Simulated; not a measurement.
# Cs8Cl6Na, PBE: a self-consistent calculation at fixed positions

Program: an electronic-structure code (development build), plane waves with its own PAW datasets. The system is an isolated atom, molecule or cluster in a periodic box.

## Input

Lengths are in Å, energies in eV and positions fractional. Keys for the starting density, mixing and convergence are left out.

```yaml
crystal:
  lattice:
    - [15.46943, 0.0, 0.0]
    - [0.0, 15.61081, 0.0]
    - [0.0, 0.0, 16.696777]
  atoms:
    - { symbol: Cs, position: [0.335853067, 0.741067648, 0.418821774] }
    - { symbol: Cs, position: [0.746636378, 0.471086659, 0.332946284] }
    - { symbol: Cs, position: [0.591813513, 0.544477662, 0.765260637] }
    - { symbol: Cs, position: [0.659068692, 0.748930984, 0.515388757] }
    - { symbol: Cs, position: [0.327240838, 0.251069016, 0.488573986] }
    - { symbol: Cl, position: [0.67649226, 0.497847273, 0.549428587] }
    - { symbol: Cl, position: [0.458038241, 0.641897093, 0.595117964] }
    - { symbol: Cl, position: [0.328435235, 0.493711683, 0.459983155] }
    - { symbol: Cl, position: [0.537574145, 0.361342166, 0.406917743] }
    - { symbol: Cl, position: [0.53897929, 0.60273717, 0.365436198] }
    - { symbol: Cl, position: [0.457030206, 0.397959956, 0.632632851] }
    - { symbol: Na, position: [0.503637454, 0.503274956, 0.496260325] }
    - { symbol: Cs, position: [0.408134376, 0.453111313, 0.234739363] }
    - { symbol: Cs, position: [0.253363622, 0.536722977, 0.666778232] }
    - { symbol: Cs, position: [0.662123961, 0.263967016, 0.579811041] }
kpoints:
  mp_grid: { grid: [1, 1, 1], shift: [0.0, 0.0, 0.0] }
magnetization:
  spin_polarized: false
scf:
  occupations: { method: fermi_dirac }
  lower_state_search: "off"
hamiltonian:
  pseudopotentials: { kind: paw }
  xc: pbe
total_charge: 1
basis:
  ecutwfc: 420
```

## Result

- Free energy: -53347.0893 eV per cell, -3556.4726 eV per atom (its zero depends on the PAW datasets)
- Energy extrapolated to zero smearing: -53346.9942 eV per cell
- Valence electrons: 122
- k-points at the start of the run: 1
- Spin: not polarised

Electrons near each atom are the smooth valence density's integral over a sphere (radii in Å: Cs 1.40, Cl 1.28, Na 1.40). The spheres may overlap, only waves up to 11 Å⁻¹ are summed, and the values aren't ionic charges.

| Atom | Electrons |
|---|---|
| Cs 1 | 6.65 |
| Cs 2 | 6.65 |
| Cs 3 | 6.65 |
| Cs 4 | 6.65 |
| Cs 5 | 6.65 |
| Cl 6 | 6.16 |
| Cl 7 | 6.17 |
| Cl 8 | 6.17 |
| Cl 9 | 6.17 |
| Cl 10 | 6.17 |
| Cl 11 | 6.16 |
| Na 12 | 8.28 |
| Cs 13 | 6.65 |
| Cs 14 | 6.66 |
| Cs 15 | 6.65 |

Long-wave Fourier components of the smooth valence density, as its integral over the cell times exp(-iG·r), in electrons:

| h k l | d, Å | Re | Im |
|---|---|---|---|
| 0 0 1 | 16.697 | -81.9 | 0.34 |
| 0 1 0 | 15.611 | -76.7 | 0.23 |
| 1 0 0 | 15.469 | -74.2 | -0.49 |
| 0 1 1 | 11.403 | 43.6 | -0.25 |
| 0 1 -1 | 11.403 | 45.1 | 0.22 |
| 1 0 1 | 11.348 | 47.8 | 0.43 |
| 1 0 -1 | 11.348 | 50.6 | 0.54 |
| 1 1 0 | 10.988 | 48.9 | -0.89 |
| 1 -1 0 | 10.988 | 47.0 | 0.14 |
| 1 1 1 | 9.179 | -32.7 | 0.93 |
| 1 1 -1 | 9.179 | -24.6 | 0.49 |
| 1 -1 1 | 9.179 | -32.0 | -0.61 |
| 1 -1 -1 | 9.179 | -22.7 | 0.07 |
| 0 0 2 | 8.348 | 24.0 | -0.68 |

This state isn't known to be the ground state.
